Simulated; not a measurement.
# Tb2Ru2As2O2, PBE: a self-consistent calculation at fixed positions

Program: an electronic-structure code (development build), plane waves with its own PAW datasets. The cell is disordered. It was generated, and needn't be a real material.

## Input

Lengths are in Å, energies in eV and positions fractional. Keys for the starting density, mixing and convergence are left out.

```yaml
crystal:
  lattice:
    - [6.091288, -0.947762, -0.102771]
    - [1.894733, 4.400578, 0.28202]
    - [-0.495251, 0.661804, 4.843919]
  atoms:
    - { symbol: Tb, position: [0.774821, 0.226294, 0.755859] }
    - { symbol: Tb, position: [0.087414, 0.527802, 0.107717] }
    - { symbol: Ru, position: [0.783363, 0.787175, 0.442808] }
    - { symbol: Ru, position: [0.558967, 0.503262, 0.164872] }
    - { symbol: As, position: [0.349081, 0.027801, 0.958858] }
    - { symbol: As, position: [0.398635, 0.073654, 0.492312] }
    - { symbol: O, position: [0.063548, 0.083975, 0.41095] }
    - { symbol: O, position: [0.15674, 0.841093, 0.712334] }
kpoints:
  mp_grid: { grid: [3, 4, 4], shift: [0.0, 0.0, 0.0] }
magnetization:
  spin_polarized: false
scf:
  occupations: { method: fermi_dirac }
  lower_state_search: "off"
hamiltonian:
  pseudopotentials: { kind: paw }
  xc: pbe
basis:
  ecutwfc: 420
```

## Result

- Free energy: -42476.8323 eV per cell, -5309.6040 eV per atom (its zero depends on the PAW datasets)
- Energy extrapolated to zero smearing: -42476.0662 eV per cell
- Valence electrons: 112
- k-points at the start of the run: 26
- Spin: not polarised

Electrons near each atom are the smooth valence density's integral over a sphere (radii in Å: Tb 1.40, Ru 1.40, As 1.40, O 0.95). The spheres may overlap, only waves up to 11 Å⁻¹ are summed, and the values aren't ionic charges.

| Atom | Electrons |
|---|---|
| Tb 1 | 17.03 |
| Tb 2 | 17.05 |
| Ru 3 | 15.10 |
| Ru 4 | 15.08 |
| As 5 | 14.39 |
| As 6 | 14.40 |
| O 7 | 5.56 |
| O 8 | 5.58 |

Long-wave Fourier components of the smooth valence density, as its integral over the cell times exp(-iG·r), in electrons:

| h k l | d, Å | Re | Im |
|---|---|---|---|
| 1 0 0 | 5.876 | -4.00 | 0.86 |
| 0 0 1 | 4.786 | 0.74 | -5.15 |
| 0 1 0 | 4.571 | 8.15 | -5.40 |
| 1 1 0 | 4.207 | -8.35 | -4.49 |
| 1 0 -1 | 4.087 | 5.21 | -16.1 |
| 0 1 1 | 3.656 | -8.25 | 17.0 |
| 1 0 1 | 3.422 | -5.28 | -10.3 |
| 1 1 1 | 3.224 | 9.51 | 12.7 |
| 1 -1 0 | 3.209 | -9.70 | -17.2 |
| 1 1 -1 | 3.099 | 3.23 | -16.2 |
| 0 1 -1 | 3.039 | -31.0 | -22.8 |
| 1 -1 -1 | 2.997 | -18.6 | 22.6 |
| 2 0 0 | 2.938 | -6.48 | 2.49 |
| 2 1 0 | 2.850 | -5.00 | 29.6 |

This state isn't known to be the ground state.
